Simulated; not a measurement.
# NiO2Ag2, r2SCAN: a self-consistent calculation at fixed positions

Program: an electronic-structure code (development build), plane waves with its own PAW datasets. The cell is a known structure type with other elements put in, at an estimated volume. It was generated, and needn't be a real material.

## Input

Lengths are in Å, energies in eV and positions fractional. Keys for the starting density, mixing and convergence are left out.

```yaml
crystal:
  lattice:
    - [0.0, 2.965635, 0.0]
    - [4.491024, 0.0, 0.0]
    - [2.245512, 1.482818, -4.879085]
  atoms:
    - { symbol: Ni, position: [0.0, 0.0, 0.0] }
    - { symbol: O, position: [0.3627, 0.8627, 0.2746] }
    - { symbol: O, position: [0.6373, 0.1373, 0.7254] }
    - { symbol: Ag, position: [0.35758, 0.35758, 0.28484] }
    - { symbol: Ag, position: [0.64242, 0.64242, 0.71516] }
kpoints:
  mp_grid: { grid: [6, 5, 4], shift: [0.5, 0.5, 0.5] }
magnetization:
  spin_polarized: false
scf:
  occupations: { method: cold, width: 0.125 }
  lower_state_search: "off"
hamiltonian:
  pseudopotentials: { kind: paw }
  xc: r2scan
basis:
  ecutwfc: 500
```

## Result

- Free energy: -22187.3861 eV per cell, -4437.4772 eV per atom (its zero depends on the PAW datasets)
- Energy extrapolated to zero smearing: -22187.3861 eV per cell
- Valence electrons: 68
- k-points at the start of the run: 60
- Spin: not polarised

Electrons near each atom are the smooth valence density's integral over a sphere (radii in Å: Ni 1.38, O 0.95, Ag 1.40). The spheres may overlap, only waves up to 11 Å⁻¹ are summed, and the values aren't ionic charges.

| Atom | Electrons |
|---|---|
| Ni 1 | 17.79 |
| O 2 | 5.60 |
| O 3 | 5.60 |
| Ag 4 | 17.99 |
| Ag 5 | 17.99 |

Long-wave Fourier components of the smooth valence density, as the integral over the cell of the density times exp(-iG·r), in electrons:

| h k l | d, Å | Re | Im |
|---|---|---|---|
| 0 0 1 | 4.879 | 7.32 | 0.00 |
| 0 1 0 | 4.080 | 2.99 | 0.00 |
| 0 1 1 | 4.080 | 2.99 | 0.00 |
| 1 0 0 | 2.837 | -7.54 | 0.00 |
| 1 0 1 | 2.837 | -7.54 | 0.00 |
| 0 1 2 | 2.634 | 26.2 | 0.00 |
| 0 1 -1 | 2.634 | 26.2 | 0.00 |
| 1 1 1 | 2.475 | 26.1 | 0.00 |
| 1 -1 0 | 2.475 | 26.1 | 0.00 |
| 0 0 2 | 2.439 | -14.3 | 0.00 |
| 0 2 1 | 2.245 | 37.9 | 0.00 |
| 1 1 0 | 2.207 | 8.28 | 0.00 |
| 1 -1 -1 | 2.207 | 8.28 | 0.00 |
| 1 1 2 | 2.207 | 8.28 | 0.00 |

This state isn't known to be the ground state. Spin polarisation was switched off, and a magnetic state may lie much lower.
